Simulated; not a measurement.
# Re2, revPBE: a self-consistent calculation at fixed positions

Program: an electronic-structure code (development build), plane waves with its own PAW datasets. The cell matches entry 1539233 of the Crystallography Open Database, at 0.999 times its volume per atom.

## Input

Lengths are in Å, energies in eV and positions fractional. Keys for the starting density, mixing and convergence are left out.

```yaml
crystal:
  lattice:
    - [2.48973728, 0.0, 0.0]
    - [-1.24486864, 2.15617645, 0.0]
    - [0.0, 0.0, 4.01796221]
  atoms:
    - { symbol: Re, position: [0.3333, 0.6667, 0.25] }
    - { symbol: Re, position: [0.6666, 0.3333, 0.75] }
kpoints:
  mp_grid: { grid: [8, 8, 5], shift: [0.0, 0.0, 0.5] }
magnetization:
  spin_polarized: false
scf:
  occupations: { method: fermi_dirac }
  lower_state_search: "off"
hamiltonian:
  pseudopotentials: { kind: paw }
  xc: revpbe
basis:
  ecutwfc: 420
```

## Result

- Free energy: -21749.7418 eV per cell, -10874.8709 eV per atom (its zero depends on the PAW datasets)
- Energy extrapolated to zero smearing: -21749.7262 eV per cell
- Valence electrons: 30
- k-points at the start of the run: 63
- Spin: not polarised

Electrons near each atom are the smooth valence density's integral over a sphere (radii in Å: Re 1.40). The spheres may overlap, only waves up to 11 Å⁻¹ are summed, and the values aren't ionic charges.

| Atom | Electrons |
|---|---|
| Re 1 | 15.50 |
| Re 2 | 15.50 |

Long-wave Fourier components of the smooth valence density, as its integral over the cell times exp(-iG·r), in electrons:

| h k l | d, Å | Re | Im |
|---|---|---|---|
| 0 1 0 | 2.156 | -5.27 | 0.00 |
| 1 0 0 | 2.156 | -5.27 | 0.00 |
| 1 -1 0 | 2.156 | -5.27 | 0.00 |
| 0 0 2 | 2.009 | -9.22 | 0.00 |
| 0 1 1 | 1.900 | 7.13 | 0.00 |
| 0 1 -1 | 1.900 | -7.13 | 0.00 |
| 1 0 1 | 1.900 | -7.13 | 0.00 |
| 1 0 -1 | 1.900 | 7.13 | 0.00 |
| 1 -1 1 | 1.900 | 7.13 | 0.00 |
| 1 -1 -1 | 1.900 | -7.13 | 0.00 |
| 0 1 2 | 1.470 | 2.10 | 0.00 |
| 0 1 -2 | 1.470 | 2.10 | 0.00 |
| 1 0 2 | 1.470 | 2.10 | 0.00 |
| 1 0 -2 | 1.470 | 2.10 | 0.00 |

This state isn't known to be the ground state.
